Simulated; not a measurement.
# As4Be2Zn2, HSE06: a self-consistent calculation at fixed positions

Program: an electronic-structure code (development build), plane waves with its own PAW datasets. The cell is a known structure type with other elements put in, at an estimated volume. It was generated, and needn't be a real material.

## Input

Lengths are in Å, energies in eV and positions fractional. Keys for the starting density, mixing and convergence are left out.

```yaml
crystal:
  lattice:
    - [0.0, 5.441755, 0.0]
    - [5.441755, 0.0, 0.0]
    - [2.720877, 2.720877, -5.350579]
  atoms:
    - { symbol: As, position: [0.375, 0.389, 0.75] }
    - { symbol: As, position: [0.611, 0.125, 0.25] }
    - { symbol: As, position: [0.875, 0.861, 0.75] }
    - { symbol: As, position: [0.139, 0.625, 0.25] }
    - { symbol: Be, position: [0.5, 0.5, 0.0] }
    - { symbol: Be, position: [0.25, 0.75, 0.5] }
    - { symbol: Zn, position: [0.0, 0.0, 0.0] }
    - { symbol: Zn, position: [0.75, 0.25, 0.5] }
kpoints:
  mp_grid: { grid: [2, 2, 2], shift: [0, 0, 0] }
magnetization:
  spin_polarized: false
scf:
  occupations: { method: gaussian, width: 0.0247 }
hamiltonian:
  pseudopotentials: { kind: paw }
  xc: hse06
basis:
  ecutwfc: 420
```

## Result

The hybrid ran on the mesh above. Its free energy and density were then corrected to a 4×4×4 mesh, by adding the change that a PBE run showed between the two meshes.

- Free energy: -26251.3891 eV per cell, -3281.4236 eV per atom (its zero depends on the PAW datasets)
- Valence electrons: 88
- k-points at the start of the run: 4
- Spin: not polarised

Electrons near each atom are the smooth valence density's integral over a sphere (radii in Å: As 1.40, Be 1.31, Zn 1.40). The spheres may overlap, only waves up to 11 Å⁻¹ are summed, and the values aren't ionic charges.

| Atom | Electrons |
|---|---|
| As 1 | 14.10 |
| As 2 | 14.10 |
| As 3 | 14.10 |
| As 4 | 14.10 |
| Be 5 | 1.95 |
| Be 6 | 1.95 |
| Zn 7 | 11.54 |
| Zn 8 | 11.54 |

Long-wave Fourier components of the smooth valence density, as its integral over the cell times exp(-iG·r), in electrons:

| h k l | d, Å | Re | Im |
|---|---|---|---|
| 0 1 0 | 4.851 | 7.42 | -7.42 |
| 0 1 1 | 4.851 | 7.42 | 7.42 |
| 1 0 0 | 4.851 | 7.42 | 7.42 |
| 1 0 1 | 4.851 | 7.42 | -7.42 |
| 1 1 2 | 3.124 | 18.4 | -41.0 |
| 1 -1 1 | 3.124 | 18.4 | 41.0 |
| 1 1 0 | 3.124 | 18.4 | 41.0 |
| 1 -1 -1 | 3.124 | 18.4 | -41.0 |
| 0 1 2 | 2.983 | 9.09 | -9.09 |
| 1 0 2 | 2.983 | 9.09 | 9.09 |
| 0 1 -1 | 2.983 | 9.09 | 9.09 |
| 1 0 -1 | 2.983 | 9.09 | -9.09 |
| 0 2 1 | 2.721 | -20.4 | 0.00 |
| 2 0 1 | 2.721 | -20.4 | 0.00 |

This state isn't known to be the ground state.
